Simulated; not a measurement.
# BiNaF6Rb3S3, r2SCAN: a self-consistent calculation at fixed positions

Program: an electronic-structure code (development build), plane waves with its own PAW datasets. The cell is a stack of two films. It was generated, and needn't be a real material.

## Input

Lengths are in Å, energies in eV and positions fractional. Keys for the starting density, mixing and convergence are left out.

```yaml
crystal:
  lattice:
    - [6.484548, 0.010658, -0.042587]
    - [0.008574, 5.261057, -0.041879]
    - [-0.079648, -0.097361, 12.177225]
  atoms:
    - { symbol: Bi, position: [0.49926, 0.332497, 0.101585] }
    - { symbol: Na, position: [0.996818, 0.848691, 0.101059] }
    - { symbol: F, position: [0.644011, 0.650533, 0.167484] }
    - { symbol: F, position: [0.529763, 0.181945, 0.246637] }
    - { symbol: F, position: [0.836781, 0.218055, 0.051962] }
    - { symbol: F, position: [0.348361, 0.041255, 0.014242] }
    - { symbol: F, position: [0.998266, 0.020151, 0.298507] }
    - { symbol: F, position: [0.170308, 0.459967, 0.155357] }
    - { symbol: Rb, position: [0.320365, 0.262528, 0.432883] }
    - { symbol: Rb, position: [0.818131, 0.767366, 0.650766] }
    - { symbol: Rb, position: [0.346596, 0.295319, 0.841243] }
    - { symbol: S, position: [0.842097, 0.264747, 0.461953] }
    - { symbol: S, position: [0.325444, 0.79074, 0.632171] }
    - { symbol: S, position: [0.820116, 0.296167, 0.848966] }
kpoints:
  mp_grid: { grid: [3, 4, 2], shift: [0.5, 0.0, 0.0] }
magnetization:
  spin_polarized: false
scf:
  occupations: { method: fermi_dirac, width: 0.0123 }
  lower_state_search: "off"
hamiltonian:
  pseudopotentials: { kind: paw }
  xc: r2scan
basis:
  ecutwfc: 500
```

## Result

- Free energy: -31310.1587 eV per cell, -2236.4399 eV per atom (its zero depends on the PAW datasets)
- Energy extrapolated to zero smearing: -31310.1527 eV per cell
- Valence electrons: 111
- k-points at the start of the run: 14
- Spin: not polarised

Electrons near each atom are the smooth valence density's integral over a sphere (radii in Å: Bi 1.40, Na 1.40, F 0.96, Rb 1.40, S 1.32). The spheres may overlap, only waves up to 11 Å⁻¹ are summed, and the values aren't ionic charges.

| Atom | Electrons |
|---|---|
| Bi 1 | 12.86 |
| Na 2 | 8.16 |
| F 3 | 6.71 |
| F 4 | 6.75 |
| F 5 | 6.61 |
| F 6 | 6.74 |
| F 7 | 6.51 |
| F 8 | 6.65 |
| Rb 9 | 7.46 |
| Rb 10 | 7.46 |
| Rb 11 | 7.50 |
| S 12 | 4.81 |
| S 13 | 5.01 |
| S 14 | 4.92 |

Long-wave Fourier components of the smooth valence density, as its integral over the cell times exp(-iG·r), in electrons:

| h k l | d, Å | Re | Im |
|---|---|---|---|
| 0 0 1 | 12.175 | 23.1 | -23.9 |
| 1 0 0 | 6.484 | -7.17 | -0.71 |
| 0 0 2 | 6.088 | 1.45 | -26.0 |
| 1 0 -1 | 5.754 | -7.30 | -2.27 |
| 1 0 1 | 5.692 | -6.86 | 2.24 |
| 0 1 0 | 5.261 | 3.32 | -25.6 |
| 0 1 -1 | 4.857 | 8.22 | -9.61 |
| 0 1 1 | 4.801 | -13.6 | -12.3 |
| 1 0 -2 | 4.467 | -5.91 | -6.86 |
| 1 0 2 | 4.410 | 6.76 | -0.59 |
| 1 1 0 | 4.091 | 3.94 | 15.3 |
| 1 -1 0 | 4.079 | 15.2 | -16.4 |
| 0 0 3 | 4.058 | -9.62 | -16.2 |
| 0 1 -2 | 4.012 | -16.5 | -15.1 |

This state isn't known to be the ground state.
